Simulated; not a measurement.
# Se2LuNa, BLYP: a self-consistent calculation at fixed positions

Program: an electronic-structure code (development build), plane waves with its own PAW datasets. The cell is a known structure type with other elements put in, then strained and with its atoms displaced. It was generated, and needn't be a real material.

## Input

Lengths are in Å, energies in eV and positions fractional. Keys for the starting density, mixing and convergence are left out.

```yaml
crystal:
  lattice:
    - [3.790915, -0.015545, -0.010945]
    - [-1.90892, 3.350916, 0.022155]
    - [-0.011888, -2.19204, 7.28816]
  atoms:
    - { symbol: Se, position: [0.230282, 0.399333, 0.703067] }
    - { symbol: Se, position: [0.83236, 0.522953, 0.268809] }
    - { symbol: Lu, position: [0.525982, 0.964491, 0.504901] }
    - { symbol: Na, position: [0.016917, 0.03557, 0.993134] }
kpoints:
  mp_grid: { grid: [6, 6, 3], shift: [0.5, 0.5, 0.5] }
magnetization:
  spin_polarized: false
scf:
  occupations: { method: fermi_dirac }
  lower_state_search: "off"
hamiltonian:
  pseudopotentials: { kind: paw }
  xc: blyp
basis:
  ecutwfc: 420
```

## Result

- Free energy: -27211.7473 eV per cell, -6802.9368 eV per atom (its zero depends on the PAW datasets)
- Energy extrapolated to zero smearing: -27211.7472 eV per cell
- Valence electrons: 66
- k-points at the start of the run: 54
- Spin: not polarised

Electrons near each atom are the smooth valence density's integral over a sphere (radii in Å: Se 1.40, Lu 1.40, Na 1.40). The spheres may overlap, only waves up to 11 Å⁻¹ are summed, and the values aren't ionic charges.

| Atom | Electrons |
|---|---|
| Se 1 | 15.36 |
| Se 2 | 15.22 |
| Lu 3 | 23.05 |
| Na 4 | 8.28 |

Long-wave Fourier components of the smooth valence density, as its integral over the cell times exp(-iG·r), in electrons:

| h k l | d, Å | Re | Im |
|---|---|---|---|
| 0 0 1 | 7.299 | -20.8 | 0.47 |
| 0 0 2 | 3.650 | 3.81 | -4.53 |
| 0 1 -1 | 3.300 | -15.1 | -7.02 |
| 1 -1 0 | 3.277 | -8.45 | 6.95 |
| 1 0 0 | 3.250 | -3.73 | 0.75 |
| 0 1 0 | 3.206 | 3.48 | -2.72 |
| 1 -1 1 | 3.159 | 1.78 | 1.69 |
| 1 0 -1 | 3.147 | 2.61 | 3.00 |
| 1 -1 -1 | 2.844 | 39.7 | -15.6 |
| 0 1 -2 | 2.840 | 43.3 | 4.13 |
| 1 0 1 | 2.817 | 40.7 | -5.55 |
| 0 1 1 | 2.670 | 1.25 | -0.51 |
| 1 0 -2 | 2.628 | -7.84 | -0.27 |
| 1 -1 2 | 2.628 | -1.56 | 6.35 |

This state isn't known to be the ground state.
